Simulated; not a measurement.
# I6PdRb2, a composed functional: a self-consistent calculation at fixed positions

Program: an electronic-structure code (development build), plane waves with its own PAW datasets. The cell matches entry 1526585 of the Crystallography Open Database, at 1.007 times its volume per atom.

## Input

Lengths are in Å, energies in eV and positions fractional. Keys for the starting density, mixing and convergence are left out.

```yaml
crystal:
  lattice:
    - [0.0, 5.605467, 5.605467]
    - [5.605467, 0.0, 5.605467]
    - [5.605467, 5.605467, 0.0]
  atoms:
    - { symbol: I, position: [0.762, 0.238, 0.238] }
    - { symbol: I, position: [0.238, 0.762, 0.238] }
    - { symbol: I, position: [0.238, 0.762, 0.762] }
    - { symbol: I, position: [0.762, 0.238, 0.762] }
    - { symbol: I, position: [0.238, 0.238, 0.762] }
    - { symbol: I, position: [0.762, 0.762, 0.238] }
    - { symbol: Pd, position: [0.0, 0.0, 0.0] }
    - { symbol: Rb, position: [0.25, 0.25, 0.25] }
    - { symbol: Rb, position: [0.75, 0.75, 0.75] }
kpoints:
  mp_grid: { grid: [3, 3, 3], shift: [0.0, 0.0, 0.0] }
magnetization:
  spin_polarized: false
scf:
  occupations: { method: fermi_dirac }
  lower_state_search: "off"
hamiltonian:
  pseudopotentials: { kind: paw }
  xc: { exchange: rpbe, correlation: pbe }
basis:
  ecutwfc: 420
```

## Result

- Free energy: -58667.5115 eV per cell, -6518.6124 eV per atom (its zero depends on the PAW datasets)
- Energy extrapolated to zero smearing: -58667.4773 eV per cell
- Valence electrons: 138
- k-points at the start of the run: 4
- Spin: not polarised

Electrons near each atom are the smooth valence density's integral over a sphere (radii in Å: I 1.40, Pd 1.40, Rb 1.40). The spheres may overlap, only waves up to 11 Å⁻¹ are summed, and the values aren't ionic charges.

| Atom | Electrons |
|---|---|
| I 1 | 15.10 |
| I 2 | 15.10 |
| I 3 | 15.10 |
| I 4 | 15.10 |
| I 5 | 15.10 |
| I 6 | 15.10 |
| Pd 7 | 17.34 |
| Rb 8 | 7.45 |
| Rb 9 | 7.45 |

Long-wave Fourier components of the smooth valence density, as its integral over the cell times exp(-iG·r), in electrons:

| h k l | d, Å | Re | Im |
|---|---|---|---|
| 0 0 1 | 6.473 | 23.0 | 0.00 |
| 0 1 0 | 6.473 | 23.0 | 0.00 |
| 1 0 0 | 6.473 | 23.0 | 0.00 |
| 1 1 1 | 6.473 | 23.0 | 0.00 |
| 0 1 1 | 5.606 | 30.9 | 0.00 |
| 1 0 1 | 5.606 | 30.9 | 0.00 |
| 1 1 0 | 5.606 | 30.9 | 0.00 |
| 0 1 -1 | 3.964 | 0.40 | 0.00 |
| 1 0 -1 | 3.964 | 0.40 | 0.00 |
| 1 1 2 | 3.964 | 0.40 | 0.00 |
| 1 -1 0 | 3.964 | 0.40 | 0.00 |
| 1 2 1 | 3.964 | 0.40 | 0.00 |
| 2 1 1 | 3.964 | 0.40 | 0.00 |
| 1 1 -1 | 3.380 | 11.0 | 0.00 |

This state isn't known to be the ground state.
